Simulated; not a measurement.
# Mo2InO8Cs, r2SCAN: a self-consistent calculation at fixed positions

Program: an electronic-structure code (development build), plane waves with its own PAW datasets. The cell is a known structure type with other elements put in, at an estimated volume. It was generated, and needn't be a real material.

## Input

Lengths are in Å, energies in eV and positions fractional. Keys for the starting density, mixing and convergence are left out.

```yaml
crystal:
  lattice:
    - [5.85564052, 0.0, 0.0]
    - [-2.92782026, 5.07113426, 0.0]
    - [0.0, 0.0, 7.67363805]
  atoms:
    - { symbol: Mo, position: [0.3333, 0.6667, 0.24013] }
    - { symbol: Mo, position: [0.6667, 0.3333, 0.75987] }
    - { symbol: In, position: [0.0, 0.0, 0.0] }
    - { symbol: O, position: [0.3333, 0.6667, 0.4935] }
    - { symbol: O, position: [0.6667, 0.3333, 0.5065] }
    - { symbol: Cs, position: [0.0, 0.0, 0.5] }
    - { symbol: O, position: [0.151, 0.302, 0.1738] }
    - { symbol: O, position: [0.698, 0.849, 0.1738] }
    - { symbol: O, position: [0.151, 0.849, 0.1738] }
    - { symbol: O, position: [0.302, 0.151, 0.8262] }
    - { symbol: O, position: [0.849, 0.698, 0.8262] }
    - { symbol: O, position: [0.849, 0.151, 0.8262] }
kpoints:
  mp_grid: { grid: [4, 4, 3], shift: [0.0, 0.0, 0.5] }
magnetization:
  spin_polarized: false
scf:
  occupations: { method: fermi_dirac, width: 0.0131 }
  lower_state_search: "off"
hamiltonian:
  pseudopotentials: { kind: paw }
  xc: r2scan
basis:
  ecutwfc: 500
```

## Result

- Free energy: -25781.8080 eV per cell, -2148.4840 eV per atom (its zero depends on the PAW datasets)
- Energy extrapolated to zero smearing: -25781.8080 eV per cell
- Valence electrons: 98
- k-points at the start of the run: 17
- Spin: not polarised

Electrons near each atom are the smooth valence density's integral over a sphere (radii in Å: Mo 1.40, In 1.40, O 0.95, Cs 1.40). The spheres may overlap, only waves up to 11 Å⁻¹ are summed, and the values aren't ionic charges.

| Atom | Electrons |
|---|---|
| Mo 1 | 12.94 |
| Mo 2 | 12.94 |
| In 3 | 12.08 |
| O 4 | 5.49 |
| O 5 | 5.49 |
| Cs 6 | 6.73 |
| O 7 | 5.69 |
| O 8 | 5.69 |
| O 9 | 5.69 |
| O 10 | 5.69 |
| O 11 | 5.69 |
| O 12 | 5.69 |

Long-wave Fourier components of the smooth valence density, as its integral over the cell times exp(-iG·r), in electrons:

| h k l | d, Å | Re | Im |
|---|---|---|---|
| 0 0 1 | 7.674 | 10.0 | 0.00 |
| 0 1 0 | 5.071 | 9.25 | 0.00 |
| 1 0 0 | 5.071 | 9.25 | 0.00 |
| 1 -1 0 | 5.071 | 9.23 | 0.00 |
| 0 1 1 | 4.231 | 36.5 | 0.00 |
| 0 1 -1 | 4.231 | -10.4 | 0.00 |
| 1 0 1 | 4.231 | -10.4 | 0.00 |
| 1 0 -1 | 4.231 | 36.5 | 0.00 |
| 1 -1 1 | 4.231 | 36.5 | 0.00 |
| 1 -1 -1 | 4.231 | -10.4 | 0.00 |
| 0 0 2 | 3.837 | -12.2 | 0.00 |
| 0 1 2 | 3.060 | 15.3 | 0.00 |
| 0 1 -2 | 3.060 | 3.35 | 0.00 |
| 1 0 2 | 3.060 | 3.35 | 0.00 |

This state isn't known to be the ground state.
